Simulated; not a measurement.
# Pt2Sn4, r2SCAN: a self-consistent calculation at fixed positions

Program: an electronic-structure code (development build), plane waves with its own PAW datasets. The cell is a known structure type with other elements put in, at an estimated volume, with no exact symmetry. It was generated, and needn't be a real material.

## Input

Lengths are in Å, energies in eV and positions fractional. Keys for the starting density, mixing and convergence are left out.

```yaml
crystal:
  lattice:
    - [-6.69381727, 3.30828691, 3.3099692]
    - [3.37094778, 0.03434395, 3.32370354]
    - [3.38311549, 3.35852539, 0.02217624]
  atoms:
    - { symbol: Pt, position: [0.990592, 0.026526, 0.016448] }
    - { symbol: Pt, position: [0.496338, 0.50045, 0.496563] }
    - { symbol: Sn, position: [0.117377, 0.396543, 0.352894] }
    - { symbol: Sn, position: [0.618255, 0.891517, 0.866649] }
    - { symbol: Sn, position: [0.366764, 0.166422, 0.082427] }
    - { symbol: Sn, position: [0.873336, 0.624472, 0.642644] }
kpoints:
  mp_grid: { grid: [3, 5, 5], shift: [0.5, 0.5, 0.5] }
magnetization:
  spin_polarized: false
scf:
  occupations: { method: fermi_dirac, width: 0.0144 }
  lower_state_search: "off"
hamiltonian:
  pseudopotentials: { kind: paw }
  xc: r2scan
basis:
  ecutwfc: 500
```

## Result

- Free energy: -49230.3318 eV per cell, -8205.0553 eV per atom (its zero depends on the PAW datasets)
- Energy extrapolated to zero smearing: -49230.3316 eV per cell
- Valence electrons: 92
- k-points at the start of the run: 38
- Spin: not polarised

Electrons near each atom are the smooth valence density's integral over a sphere (radii in Å: Pt 1.40, Sn 1.40). The spheres may overlap, only waves up to 11 Å⁻¹ are summed, and the values aren't ionic charges.

| Atom | Electrons |
|---|---|
| Pt 1 | 17.00 |
| Pt 2 | 16.98 |
| Sn 3 | 12.16 |
| Sn 4 | 12.15 |
| Sn 5 | 12.15 |
| Sn 6 | 12.16 |

Long-wave Fourier components of the smooth valence density, as its integral over the cell times exp(-iG·r), in electrons:

| h k l | d, Å | Re | Im |
|---|---|---|---|
| 1 0 0 | 7.683 | 0.40 | 0.30 |
| 1 -1 -1 | 4.069 | -1.58 | 4.11 |
| 0 0 1 | 4.028 | 3.02 | 0.61 |
| 0 1 0 | 3.998 | -2.44 | -3.56 |
| 0 1 1 | 3.888 | 25.6 | -3.27 |
| 1 0 -1 | 3.853 | 26.3 | 2.43 |
| 2 0 0 | 3.841 | 26.8 | 2.19 |
| 1 -1 0 | 3.835 | 25.9 | 3.49 |
| 2 -1 -1 | 3.362 | -12.3 | 0.84 |
| 1 0 1 | 3.337 | -10.9 | -4.36 |
| 1 1 0 | 3.315 | -11.3 | 1.97 |
| 1 1 1 | 3.074 | -1.53 | -3.40 |
| 2 0 -1 | 3.058 | 1.93 | 3.41 |
| 2 -1 0 | 3.053 | -2.33 | 0.46 |

This state isn't known to be the ground state.
